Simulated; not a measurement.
# VBr6YI2, PBE: a self-consistent calculation at fixed positions

Program: an electronic-structure code (development build), plane waves with its own PAW datasets. The cell is a known structure type with other elements put in, at an estimated volume. It was generated, and needn't be a real material.

## Input

Lengths are in Å, energies in eV and positions fractional. Keys for the starting density, mixing and convergence are left out.

```yaml
crystal:
  lattice:
    - [0.0, 5.607501, 5.607501]
    - [5.607501, 0.0, 5.607501]
    - [5.607501, 5.607501, 0.0]
  atoms:
    - { symbol: V, position: [0.5, 0.5, 0.5] }
    - { symbol: Br, position: [0.7554, 0.2446, 0.2446] }
    - { symbol: Br, position: [0.2446, 0.7554, 0.2446] }
    - { symbol: Br, position: [0.2446, 0.7554, 0.7554] }
    - { symbol: Br, position: [0.7554, 0.2446, 0.7554] }
    - { symbol: Br, position: [0.2446, 0.2446, 0.7554] }
    - { symbol: Br, position: [0.7554, 0.7554, 0.2446] }
    - { symbol: "Y", position: [0.0, 0.0, 0.0] }
    - { symbol: I, position: [0.25, 0.25, 0.25] }
    - { symbol: I, position: [0.75, 0.75, 0.75] }
kpoints:
  mp_grid: { grid: [3, 3, 3], shift: [0.0, 0.0, 0.0] }
magnetization:
  spin_polarized: false
scf:
  occupations: { method: fermi_dirac, width: 0.0191 }
  lower_state_search: "off"
hamiltonian:
  pseudopotentials: { kind: paw }
  xc: pbe
basis:
  ecutwfc: 420
```

## Result

- Free energy: -38490.9382 eV per cell, -3849.0938 eV per atom (its zero depends on the PAW datasets)
- Energy extrapolated to zero smearing: -38490.9180 eV per cell
- Valence electrons: 100
- k-points at the start of the run: 4
- Spin: not polarised

Electrons near each atom are the smooth valence density's integral over a sphere (radii in Å: V 1.40, Br 1.40, Y 1.40, I 1.40). The spheres may overlap, only waves up to 11 Å⁻¹ are summed, and the values aren't ionic charges.

| Atom | Electrons |
|---|---|
| V 1 | 11.37 |
| Br 2 | 6.02 |
| Br 3 | 6.02 |
| Br 4 | 6.02 |
| Br 5 | 6.02 |
| Br 6 | 6.02 |
| Br 7 | 6.02 |
| Y 8 | 8.82 |
| I 9 | 14.92 |
| I 10 | 14.92 |

Long-wave Fourier components of the smooth valence density, as its integral over the cell times exp(-iG·r), in electrons:

| h k l | d, Å | Re | Im |
|---|---|---|---|
| 0 0 1 | 6.475 | -1.32 | 0.00 |
| 0 1 0 | 6.475 | -1.32 | 0.00 |
| 1 0 0 | 6.475 | -1.32 | 0.00 |
| 1 1 1 | 6.475 | -1.32 | 0.00 |
| 0 1 1 | 5.607 | 1.20 | 0.00 |
| 1 0 1 | 5.607 | 1.20 | 0.00 |
| 1 1 0 | 5.607 | 1.20 | 0.00 |
| 0 1 -1 | 3.965 | 32.4 | 0.00 |
| 1 0 -1 | 3.965 | 32.4 | 0.00 |
| 1 1 2 | 3.965 | 32.4 | 0.00 |
| 1 2 1 | 3.965 | 32.4 | 0.00 |
| 1 -1 0 | 3.965 | 32.4 | 0.00 |
| 2 1 1 | 3.965 | 32.4 | 0.00 |
| 0 1 2 | 3.381 | -3.20 | 0.00 |

This state isn't known to be the ground state.
